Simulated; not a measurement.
# PdO2, a composed functional: a self-consistent calculation at fixed positions

Program: an electronic-structure code (development build), plane waves with its own PAW datasets. The cell is a known structure type with other elements put in, then strained and with its atoms displaced. It was generated, and needn't be a real material.

## Input

Lengths are in Å, energies in eV and positions fractional. Keys for the starting density, mixing and convergence are left out.

```yaml
crystal:
  lattice:
    - [-0.002264, 2.371518, 2.386337]
    - [2.353261, -0.001934, 2.386006]
    - [2.344737, 2.362664, 0.00659]
  atoms:
    - { symbol: Pd, position: [0.067693, 0.961579, 0.019416] }
    - { symbol: O, position: [0.262443, 0.260698, 0.280968] }
    - { symbol: O, position: [0.709273, 0.819318, 0.764114] }
kpoints:
  mp_grid: { grid: [7, 7, 7], shift: [0.0, 0.0, 0.5] }
magnetization:
  spin_polarized: false
scf:
  occupations: { method: fermi_dirac }
  lower_state_search: "off"
hamiltonian:
  pseudopotentials: { kind: paw }
  xc: { exchange: { pbe: 0.29, rpbe: 0.71 }, correlation: lda }
basis:
  ecutwfc: 420
```

## Result

- Free energy: -8175.9212 eV per cell, -2725.3071 eV per atom (its zero depends on the PAW datasets)
- Energy extrapolated to zero smearing: -8175.9010 eV per cell
- Valence electrons: 30
- k-points at the start of the run: 172
- Spin: not polarised

Electrons near each atom are the smooth valence density's integral over a sphere (radii in Å: Pd 1.40, O 0.95). The spheres may overlap, only waves up to 11 Å⁻¹ are summed, and the values aren't ionic charges.

| Atom | Electrons |
|---|---|
| Pd 1 | 18.28 |
| O 2 | 5.75 |
| O 3 | 5.82 |

Long-wave Fourier components of the smooth valence density, as the integral over the cell of the density times exp(-iG·r), in electrons:

| h k l | d, Å | Re | Im |
|---|---|---|---|
| 1 0 0 | 2.737 | 8.38 | -4.48 |
| 0 1 0 | 2.737 | 11.8 | 2.12 |
| 1 1 1 | 2.734 | 10.4 | -3.30 |
| 0 0 1 | 2.724 | 10.1 | -1.22 |
| 1 1 0 | 2.383 | 1.84 | -0.50 |
| 1 0 1 | 2.368 | 0.66 | -4.42 |
| 0 1 1 | 2.350 | 2.35 | 3.88 |
| 2 1 1 | 1.682 | 8.56 | -4.67 |
| 0 1 -1 | 1.677 | 9.54 | 1.48 |
| 1 2 1 | 1.675 | 9.26 | -2.71 |
| 1 -1 0 | 1.672 | 8.31 | -1.99 |
| 1 0 -1 | 1.671 | 9.67 | -0.61 |
| 1 1 2 | 1.664 | 8.97 | -4.18 |
| 2 2 1 | 1.436 | 3.31 | -1.76 |

This state isn't known to be the ground state.
